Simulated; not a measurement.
# Sn6Sm8, r2SCAN: a self-consistent calculation at fixed positions

Program: an electronic-structure code (development build), plane waves with its own PAW datasets. The cell is disordered. It was generated, and needn't be a real material.

## Input

Lengths are in Å, energies in eV and positions fractional. Keys for the starting density, mixing and convergence are left out.

```yaml
crystal:
  lattice:
    - [7.419595, 0.280394, -0.042342]
    - [0.046669, 7.605515, -0.095776]
    - [0.020387, 0.737613, 7.206053]
  atoms:
    - { symbol: Sn, position: [0.219064, 0.036529, 0.108723] }
    - { symbol: Sn, position: [0.351439, 0.27861, 0.307292] }
    - { symbol: Sn, position: [0.810503, 0.468315, 0.439643] }
    - { symbol: Sn, position: [0.834801, 0.433602, 0.800902] }
    - { symbol: Sn, position: [0.043181, 0.372772, 0.132525] }
    - { symbol: Sn, position: [0.322856, 0.439367, 0.615603] }
    - { symbol: Sm, position: [0.573477, 0.784468, 0.487965] }
    - { symbol: Sm, position: [0.04824, 0.177023, 0.57258] }
    - { symbol: Sm, position: [0.988762, 0.769545, 0.694329] }
    - { symbol: Sm, position: [0.780091, 0.681924, 0.094862] }
    - { symbol: Sm, position: [0.450593, 0.086314, 0.771051] }
    - { symbol: Sm, position: [0.385255, 0.665354, 0.904704] }
    - { symbol: Sm, position: [0.828451, 0.093325, 0.006706] }
    - { symbol: Sm, position: [0.182386, 0.679721, 0.304184] }
kpoints:
  mp_grid: { grid: [3, 3, 3], shift: [0.0, 0.0, 0.0] }
magnetization:
  spin_polarized: false
scf:
  occupations: { method: gaussian, width: 0.2968 }
  lower_state_search: standard
hamiltonian:
  pseudopotentials: { kind: paw }
  xc: r2scan
basis:
  ecutwfc: 500
```

## Result

- Free energy: -102254.5991 eV per cell, -7303.8999 eV per atom (its zero depends on the PAW datasets)
- Energy extrapolated to zero smearing: -102253.9700 eV per cell
- Valence electrons: 212
- k-points at the start of the run: 14
- Spin: not polarised

Electrons near each atom are the smooth valence density's integral over a sphere (radii in Å: Sn 1.40, Sm 1.40). The spheres may overlap, only waves up to 11 Å⁻¹ are summed, and the values aren't ionic charges.

| Atom | Electrons |
|---|---|
| Sn 1 | 12.48 |
| Sn 2 | 12.50 |
| Sn 3 | 12.57 |
| Sn 4 | 12.62 |
| Sn 5 | 12.58 |
| Sn 6 | 12.61 |
| Sm 7 | 13.77 |
| Sm 8 | 13.89 |
| Sm 9 | 13.84 |
| Sm 10 | 13.92 |
| Sm 11 | 13.81 |
| Sm 12 | 13.81 |
| Sm 13 | 13.87 |
| Sm 14 | 13.90 |

Long-wave Fourier components of the smooth valence density, as its integral over the cell times exp(-iG·r), in electrons:

| h k l | d, Å | Re | Im |
|---|---|---|---|
| 0 1 0 | 7.569 | -18.7 | 1.30 |
| 1 0 0 | 7.418 | 18.7 | -11.8 |
| 0 0 1 | 7.215 | -0.40 | 5.16 |
| 0 1 1 | 5.472 | 14.9 | 7.23 |
| 1 1 0 | 5.418 | -19.4 | -18.5 |
| 1 -1 0 | 5.185 | 2.48 | 3.21 |
| 1 0 -1 | 5.180 | 16.3 | 17.0 |
| 1 0 1 | 5.164 | -4.08 | 0.30 |
| 0 1 -1 | 5.004 | 15.2 | -5.49 |
| 1 1 1 | 4.467 | 3.93 | 6.35 |
| 1 -1 -1 | 4.343 | -10.5 | 7.05 |
| 1 1 -1 | 4.209 | 12.2 | -12.6 |
| 1 -1 1 | 4.090 | -8.24 | -5.59 |
| 0 2 0 | 3.784 | -13.9 | -18.9 |

This state isn't known to be the ground state.
